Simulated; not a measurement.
# Ni2SrP2, a composed functional: a self-consistent calculation at fixed positions

Program: an electronic-structure code (development build), plane waves with its own PAW datasets. The cell is a known structure type with other elements put in, at an estimated volume. It was generated, and needn't be a real material.

## Input

Lengths are in Å, energies in eV and positions fractional. Keys for the starting density, mixing and convergence are left out.

```yaml
crystal:
  lattice:
    - [0.0, 3.696079, 0.0]
    - [3.696079, 0.0, 0.0]
    - [1.84804, 1.84804, -5.987841]
  atoms:
    - { symbol: Ni, position: [0.75, 0.25, 0.5], spin: 2.0 }
    - { symbol: Ni, position: [0.25, 0.75, 0.5], spin: 2.0 }
    - { symbol: Sr, position: [0.0, 0.0, 0.0], spin: 0.0 }
    - { symbol: P, position: [0.3456, 0.3456, 0.3088], spin: 0.0 }
    - { symbol: P, position: [0.6544, 0.6544, 0.6912], spin: 0.0 }
kpoints:
  mp_grid: { grid: [5, 5, 3], shift: [0, 0, 0] }
magnetization:
  spin_polarized: true
scf:
  occupations: { method: fermi_dirac, width: 0.0295 }
hamiltonian:
  pseudopotentials: { kind: paw }
  xc: { preset: r2scan0, exx: 0.197 }
basis:
  ecutwfc: 500
```

## Result

- Free energy: -16762.4374 eV per cell, -3352.4875 eV per atom (its zero depends on the PAW datasets)
- Energy extrapolated to zero smearing: -16762.4369 eV per cell
- Valence electrons: 56
- k-points at the start of the run: 24
- Spin: collinear
- Total spin moment of the cell: about 1.8 μB

Electrons near each atom are the smooth valence density's integral over a sphere (radii in Å: Ni 1.38, Sr 1.40, P 1.39). The spheres may overlap, only waves up to 11 Å⁻¹ are summed, and the values aren't ionic charges. The spin moments are the program's own, from other spheres that don't overlap.

| Atom | Electrons | Spin moment, μB |
|---|---|---|
| Ni 1 | 18.50 | 0.75 |
| Ni 2 | 18.50 | 0.75 |
| Sr 3 | 8.01 | 0.03 |
| P 4 | 5.15 | 0.08 |
| P 5 | 5.15 | 0.08 |

Long-wave Fourier components of the smooth valence density, as its integral over the cell times exp(-iG·r), in electrons:

| h k l | d, Å | Re | Im |
|---|---|---|---|
| 0 0 1 | 5.988 | -28.3 | 0.00 |
| 0 1 0 | 3.532 | 2.70 | 0.00 |
| 0 1 1 | 3.532 | 2.70 | 0.00 |
| 1 0 0 | 3.532 | 2.70 | 0.00 |
| 1 0 1 | 3.532 | 2.70 | 0.00 |
| 0 0 2 | 2.994 | 29.0 | 0.00 |
| 0 1 2 | 2.712 | 6.66 | 0.00 |
| 0 1 -1 | 2.712 | 6.66 | 0.00 |
| 1 0 2 | 2.712 | 6.66 | 0.00 |
| 1 0 -1 | 2.712 | 6.66 | 0.00 |
| 1 1 1 | 2.614 | -19.0 | 0.00 |
| 1 -1 0 | 2.614 | -19.0 | 0.00 |
| 1 1 0 | 2.395 | 26.8 | 0.00 |
| 1 1 2 | 2.395 | 26.8 | 0.00 |

This state isn't known to be the ground state.
